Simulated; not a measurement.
# CH4, r2SCAN: a self-consistent calculation at fixed positions

Program: an electronic-structure code (development build), plane waves with its own PAW datasets. The system is an isolated atom, molecule or cluster in a periodic box.

## Input

Lengths are in Å, energies in eV and positions fractional. Keys for the starting density, mixing and convergence are left out.

```yaml
crystal:
  lattice:
    - [10.085172, 0.0, 0.0]
    - [0.0, 10.183154, 0.0]
    - [0.0, 0.0, 10.10746]
  atoms:
    - { symbol: C, position: [0.510731666, 0.489171687, 0.506882191] }
    - { symbol: H, position: [0.424062198, 0.442790151, 0.460479061] }
    - { symbol: H, position: [0.556289163, 0.419981872, 0.576872897] }
    - { symbol: H, position: [0.484566731, 0.580018128, 0.549744167] }
    - { symbol: H, position: [0.575937802, 0.510058502, 0.423127103] }
kpoints:
  mp_grid: { grid: [1, 1, 1], shift: [0.0, 0.0, 0.0] }
magnetization:
  spin_polarized: false
scf:
  occupations: { method: fixed }
  lower_state_search: "off"
hamiltonian:
  pseudopotentials: { kind: paw }
  xc: r2scan
basis:
  ecutwfc: 500
```

## Result

- Free energy: -316.6407 eV per cell, -63.3281 eV per atom (its zero depends on the PAW datasets)
- Valence electrons: 8
- k-points at the start of the run: 1
- Spin: not polarised

Electrons near each atom are the smooth valence density's integral over a sphere (radii in Å: C 1.06, H 0.66). The spheres may overlap, only waves up to 11 Å⁻¹ are summed, and the values aren't ionic charges.

| Atom | Electrons |
|---|---|
| C 1 | 4.62 |
| H 2 | 0.87 |
| H 3 | 0.86 |
| H 4 | 0.92 |
| H 5 | 0.87 |

Long-wave Fourier components of the smooth valence density, as its integral over the cell times exp(-iG·r), in electrons:

| h k l | d, Å | Re | Im |
|---|---|---|---|
| 0 1 0 | 10.183 | -7.37 | -0.54 |
| 0 0 1 | 10.107 | -7.38 | 0.23 |
| 1 0 0 | 10.085 | -7.38 | 0.50 |
| 0 1 1 | 7.174 | 6.84 | 0.33 |
| 0 1 -1 | 7.174 | 6.79 | 0.64 |
| 1 1 0 | 7.166 | 6.84 | -0.01 |
| 1 -1 0 | 7.166 | 6.77 | -0.94 |
| 1 0 1 | 7.139 | 6.79 | -0.67 |
| 1 0 -1 | 7.139 | 6.85 | -0.16 |
| 1 1 1 | 5.846 | -6.33 | 0.28 |
| 1 1 -1 | 5.846 | -6.32 | -0.32 |
| 1 -1 1 | 5.846 | -6.24 | 0.89 |
| 1 -1 -1 | 5.846 | -6.31 | 0.74 |
| 0 2 0 | 5.092 | 5.78 | 0.90 |

This state isn't known to be the ground state.
